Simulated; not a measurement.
# N8Zr6, a composed functional: a self-consistent calculation at fixed positions

Program: an electronic-structure code (development build), plane waves with its own PAW datasets. The cell matches entry 1533301 of the Crystallography Open Database, at 1.015 times its volume per atom.

## Input

Lengths are in Å, energies in eV and positions fractional. Keys for the starting density, mixing and convergence are left out.

```yaml
crystal:
  lattice:
    - [-3.38631242, 3.38631242, 3.38631242]
    - [3.38631242, -3.38631242, 3.38631242]
    - [3.38631242, 3.38631242, -3.38631242]
  atoms:
    - { symbol: "N", position: [0.126, 0.126, 0.126] }
    - { symbol: "N", position: [0.874, 0.5, 0.0] }
    - { symbol: "N", position: [0.5, 0.0, 0.374] }
    - { symbol: "N", position: [0.0, 0.874, 0.5] }
    - { symbol: "N", position: [0.374, 0.5, 0.0] }
    - { symbol: "N", position: [0.626, 0.626, 0.626] }
    - { symbol: "N", position: [0.0, 0.374, 0.5] }
    - { symbol: "N", position: [0.5, 0.0, 0.874] }
    - { symbol: Zr, position: [0.25, 0.625, 0.375] }
    - { symbol: Zr, position: [0.375, 0.25, 0.625] }
    - { symbol: Zr, position: [0.75, 0.875, 0.125] }
    - { symbol: Zr, position: [0.125, 0.75, 0.875] }
    - { symbol: Zr, position: [0.625, 0.375, 0.25] }
    - { symbol: Zr, position: [0.875, 0.125, 0.75] }
kpoints:
  mp_grid: { grid: [4, 4, 4], shift: [0.5, 0.5, 0.5] }
magnetization:
  spin_polarized: false
scf:
  occupations: { method: fermi_dirac }
  lower_state_search: "off"
hamiltonian:
  pseudopotentials: { kind: paw }
  xc: { exchange: { slater: 0.37, rpw86: 0.63 }, correlation: vwn5 }
basis:
  ecutwfc: 420
```

## Result

- Free energy: -28305.4906 eV per cell, -2021.8208 eV per atom (its zero depends on the PAW datasets)
- Energy extrapolated to zero smearing: -28305.4903 eV per cell
- Valence electrons: 112
- k-points at the start of the run: 6
- Spin: not polarised

Electrons near each atom are the smooth valence density's integral over a sphere (radii in Å: N 1.02, Zr 1.40). The spheres may overlap, only waves up to 11 Å⁻¹ are summed, and the values aren't ionic charges.

| Atom | Electrons |
|---|---|
| N 1 | 5.02 |
| N 2 | 5.02 |
| N 3 | 5.02 |
| N 4 | 5.02 |
| N 5 | 5.02 |
| N 6 | 5.02 |
| N 7 | 5.02 |
| N 8 | 5.02 |
| Zr 9 | 10.30 |
| Zr 10 | 10.30 |
| Zr 11 | 10.30 |
| Zr 12 | 10.30 |
| Zr 13 | 10.30 |
| Zr 14 | 10.30 |

Long-wave Fourier components of the smooth valence density, as its integral over the cell times exp(-iG·r), in electrons:

| h k l | d, Å | Re | Im |
|---|---|---|---|
| 1 0 -2 | 2.765 | -4.13 | -8.55 |
| 1 -2 0 | 2.765 | 4.13 | 8.55 |
| 2 0 -1 | 2.765 | 4.13 | -8.55 |
| 2 -1 -1 | 2.765 | -4.13 | 8.55 |
| 0 1 1 | 2.765 | 4.13 | 8.55 |
| 0 1 -2 | 2.765 | 4.13 | 8.55 |
| 0 2 -1 | 2.765 | -4.13 | 8.55 |
| 1 0 1 | 2.765 | 4.13 | 8.55 |
| 1 1 0 | 2.765 | 4.13 | 8.55 |
| 1 1 -2 | 2.765 | -4.13 | -8.55 |
| 1 -2 1 | 2.765 | -4.13 | -8.55 |
| 2 -1 0 | 2.765 | -4.13 | 8.55 |
| 2 0 -2 | 2.394 | 2.47 | 0.00 |
| 2 -2 0 | 2.394 | 2.47 | 0.00 |

This state isn't known to be the ground state.
